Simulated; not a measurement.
# Au4Si4F4, PBE: a self-consistent calculation at fixed positions

Program: an electronic-structure code (development build), plane waves with its own PAW datasets. The cell is a known structure type with other elements put in, then strained and with its atoms displaced. It was generated, and needn't be a real material.

## Input

Lengths are in Å, energies in eV and positions fractional. Keys for the starting density, mixing and convergence are left out.

```yaml
crystal:
  lattice:
    - [8.938208, -0.006593, 0.000795]
    - [-0.0042, 5.675256, 0.005178]
    - [0.000327, 0.003346, 3.674475]
  atoms:
    - { symbol: Au, position: [0.430877, 0.23249, 0.258991] }
    - { symbol: Au, position: [0.580513, 0.781156, 0.795984] }
    - { symbol: Au, position: [0.93178, 0.251753, 0.214605] }
    - { symbol: Au, position: [0.083087, 0.750991, 0.742908] }
    - { symbol: Si, position: [0.164352, 0.037342, 0.235259] }
    - { symbol: Si, position: [0.828851, 0.943397, 0.75618] }
    - { symbol: Si, position: [0.673587, 0.471761, 0.247984] }
    - { symbol: Si, position: [0.35101, 0.518975, 0.765299] }
    - { symbol: F, position: [0.476726, 0.083268, 0.711082] }
    - { symbol: F, position: [0.514153, 0.925773, 0.227747] }
    - { symbol: F, position: [0.94554, 0.367651, 0.732502] }
    - { symbol: F, position: [0.024678, 0.590606, 0.276298] }
kpoints:
  mp_grid: { grid: [2, 3, 5], shift: [0.0, 0.5, 0.0] }
magnetization:
  spin_polarized: false
scf:
  occupations: { method: fermi_dirac }
  lower_state_search: "off"
hamiltonian:
  pseudopotentials: { kind: paw }
  xc: pbe
basis:
  ecutwfc: 420
```

## Result

- Free energy: -58359.5225 eV per cell, -4863.2935 eV per atom (its zero depends on the PAW datasets)
- Energy extrapolated to zero smearing: -58359.4703 eV per cell
- Valence electrons: 120
- k-points at the start of the run: 16
- Spin: not polarised

Electrons near each atom are the smooth valence density's integral over a sphere (radii in Å: Au 1.40, Si 1.40, F 0.96). The spheres may overlap, only waves up to 11 Å⁻¹ are summed, and the values aren't ionic charges.

| Atom | Electrons |
|---|---|
| Au 1 | 18.49 |
| Au 2 | 18.43 |
| Au 3 | 18.38 |
| Au 4 | 18.04 |
| Si 5 | 3.23 |
| Si 6 | 3.18 |
| Si 7 | 3.06 |
| Si 8 | 3.13 |
| F 9 | 6.92 |
| F 10 | 6.95 |
| F 11 | 6.86 |
| F 12 | 6.80 |

Long-wave Fourier components of the smooth valence density, as its integral over the cell times exp(-iG·r), in electrons:

| h k l | d, Å | Re | Im |
|---|---|---|---|
| 1 0 0 | 8.938 | -0.69 | 0.84 |
| 0 1 0 | 5.675 | 6.25 | -1.63 |
| 1 -1 0 | 4.794 | -20.7 | 0.10 |
| 1 1 0 | 4.788 | -18.5 | -1.02 |
| 2 0 0 | 4.469 | 53.7 | 0.02 |
| 0 0 1 | 3.675 | 3.66 | -0.33 |
| 2 -1 0 | 3.514 | -42.0 | 2.15 |
| 2 1 0 | 3.509 | 50.4 | -6.20 |
| 1 0 1 | 3.399 | -2.67 | 3.83 |
| 1 0 -1 | 3.398 | -0.10 | 3.33 |
| 0 1 1 | 3.087 | -34.5 | 3.52 |
| 0 1 -1 | 3.082 | 37.0 | 0.03 |
| 3 0 0 | 2.979 | -2.77 | 0.63 |
| 1 -1 -1 | 2.918 | 4.47 | 8.03 |

This state isn't known to be the ground state.
